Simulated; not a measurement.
# Cr4Cs4O4, PBE: a self-consistent calculation at fixed positions

Program: an electronic-structure code (development build), plane waves with its own PAW datasets. The cell is a known structure type with other elements put in, then strained and with its atoms displaced. It was generated, and needn't be a real material.

## Input

Lengths are in Å, energies in eV and positions fractional. Keys for the starting density, mixing and convergence are left out.

```yaml
crystal:
  lattice:
    - [-0.146055, 0.00958, 5.663458]
    - [4.87722, -4.934644, 2.702454]
    - [5.125337, 5.036706, -2.94509]
  atoms:
    - { symbol: Cr, position: [0.41212, 0.197737, 0.509384] }
    - { symbol: Cr, position: [0.411887, 0.479951, 0.810229] }
    - { symbol: Cr, position: [0.115577, 0.809417, 0.496757] }
    - { symbol: Cr, position: [0.097906, 0.512761, 0.207806] }
    - { symbol: Cs, position: [0.737828, 0.192606, 0.174587] }
    - { symbol: Cs, position: [0.079481, 0.201294, 0.802912] }
    - { symbol: Cs, position: [0.766388, 0.782096, 0.81376] }
    - { symbol: Cs, position: [0.416565, 0.811959, 0.180443] }
    - { symbol: O, position: [0.216958, 0.202775, 0.175753] }
    - { symbol: O, position: [0.562558, 0.212767, 0.822194] }
    - { symbol: O, position: [0.252511, 0.819124, 0.813405] }
    - { symbol: O, position: [0.950926, 0.810095, 0.197089] }
kpoints:
  mp_grid: { grid: [4, 3, 3], shift: [0.5, 0.5, 0.0] }
magnetization:
  spin_polarized: false
scf:
  occupations: { method: fermi_dirac }
  lower_state_search: "off"
hamiltonian:
  pseudopotentials: { kind: paw }
  xc: pbe
basis:
  ecutwfc: 420
```

## Result

- Free energy: -38450.6449 eV per cell, -3204.2204 eV per atom (its zero depends on the PAW datasets)
- Energy extrapolated to zero smearing: -38450.1887 eV per cell
- Valence electrons: 116
- k-points at the start of the run: 18
- Spin: not polarised

Electrons near each atom are the smooth valence density's integral over a sphere (radii in Å: Cr 1.40, Cs 1.40, O 0.95). The spheres may overlap, only waves up to 11 Å⁻¹ are summed, and the values aren't ionic charges.

| Atom | Electrons |
|---|---|
| Cr 1 | 12.78 |
| Cr 2 | 13.18 |
| Cr 3 | 12.85 |
| Cr 4 | 12.95 |
| Cs 5 | 6.79 |
| Cs 6 | 6.78 |
| Cs 7 | 6.75 |
| Cs 8 | 6.78 |
| O 9 | 5.52 |
| O 10 | 5.62 |
| O 11 | 5.53 |
| O 12 | 5.58 |

Long-wave Fourier components of the smooth valence density, as its integral over the cell times exp(-iG·r), in electrons:

| h k l | d, Å | Re | Im |
|---|---|---|---|
| 0 0 1 | 7.134 | 3.22 | 0.41 |
| 0 1 0 | 6.989 | -0.25 | -1.21 |
| 1 0 -1 | 5.033 | 0.35 | 29.4 |
| 0 1 1 | 4.996 | -6.13 | -1.62 |
| 0 1 -1 | 4.990 | -13.2 | -0.45 |
| 1 0 0 | 4.931 | -0.19 | -28.4 |
| 1 1 -1 | 4.914 | -0.93 | -22.9 |
| 1 1 0 | 4.821 | 2.33 | 26.3 |
| 1 0 -2 | 3.601 | -3.51 | 9.15 |
| 1 -1 -1 | 3.570 | -1.18 | 4.92 |
| 0 0 2 | 3.567 | -20.1 | 0.46 |
| 1 1 -2 | 3.555 | 3.56 | -10.5 |
| 1 -1 0 | 3.531 | -0.22 | -13.5 |
| 0 2 0 | 3.495 | -23.3 | 3.30 |

This state isn't known to be the ground state.
